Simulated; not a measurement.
# Au2Pb2Tb2BaAlGeH, a composed functional: a self-consistent calculation at fixed positions

Program: an electronic-structure code (development build), plane waves with its own PAW datasets. The cell is a stack of two films. It was generated, and needn't be a real material.

## Input

Lengths are in Å, energies in eV and positions fractional. Keys for the starting density, mixing and convergence are left out.

```yaml
crystal:
  lattice:
    - [4.48089, 0.180589, -0.111648]
    - [2.396839, 4.003332, 0.023682]
    - [-0.332226, 0.273182, 13.682607]
  atoms:
    - { symbol: Au, position: [0.703589, 0.816434, 0.161392] }
    - { symbol: Au, position: [0.051108, 0.140318, 0.470929] }
    - { symbol: Pb, position: [0.355912, 0.482138, 0.083059] }
    - { symbol: Pb, position: [0.687562, 0.822325, 0.39217] }
    - { symbol: Tb, position: [0.069437, 0.106056, 0.241081] }
    - { symbol: Tb, position: [0.40096, 0.467306, 0.554353] }
    - { symbol: Ba, position: [0.473617, 0.232218, 0.904694] }
    - { symbol: Al, position: [0.107459, 0.942363, 0.750767] }
    - { symbol: Ge, position: [0.777433, 0.590317, 0.709267] }
    - { symbol: H, position: [0.121225, 0.898085, 0.859658] }
kpoints:
  mp_grid: { grid: [5, 5, 2], shift: [0.0, 0.5, 0.0] }
magnetization:
  spin_polarized: false
scf:
  occupations: { method: fermi_dirac }
  lower_state_search: standard
hamiltonian:
  pseudopotentials: { kind: paw }
  xc: { exchange: r2scan, correlation: pbe }
total_charge: 2
basis:
  ecutwfc: 500
```

## Result

- Free energy: -80910.5732 eV per cell, -8091.0573 eV per atom (its zero depends on the PAW datasets)
- Energy extrapolated to zero smearing: -80910.4271 eV per cell
- Valence electrons: 130
- k-points at the start of the run: 26
- Spin: not polarised

Electrons near each atom are the smooth valence density's integral over a sphere (radii in Å: Au 1.40, Pb 1.40, Tb 1.40, Ba 1.40, Al 1.40, Ge 1.40, H 0.66). The spheres may overlap, only waves up to 11 Å⁻¹ are summed, and the values aren't ionic charges.

| Atom | Electrons |
|---|---|
| Au 1 | 18.01 |
| Au 2 | 18.02 |
| Pb 3 | 12.19 |
| Pb 4 | 12.10 |
| Tb 5 | 16.76 |
| Tb 6 | 16.68 |
| Ba 7 | 7.43 |
| Al 8 | 2.19 |
| Ge 9 | 12.88 |
| H 10 | 0.76 |

Long-wave Fourier components of the smooth valence density, as its integral over the cell times exp(-iG·r), in electrons:

| h k l | d, Å | Re | Im |
|---|---|---|---|
| 0 0 1 | 13.661 | -18.6 | -24.4 |
| 0 0 2 | 6.830 | 2.73 | -18.6 |
| 0 0 3 | 4.553 | -27.7 | -5.79 |
| 1 1 0 | 4.020 | -5.04 | -8.80 |
| 0 1 0 | 3.901 | -0.23 | 0.14 |
| 1 1 -1 | 3.882 | -1.44 | 11.2 |
| 1 1 1 | 3.831 | -14.1 | 21.0 |
| 0 1 1 | 3.795 | 1.86 | -19.7 |
| 1 0 0 | 3.746 | -0.25 | 5.46 |
| 0 1 -1 | 3.709 | -2.75 | 33.1 |
| 1 0 -1 | 3.673 | -10.3 | 10.9 |
| 1 0 1 | 3.555 | -9.65 | -7.28 |
| 1 1 -2 | 3.502 | 7.91 | 20.7 |
| 0 1 2 | 3.452 | -0.91 | 6.83 |

This state isn't known to be the ground state.
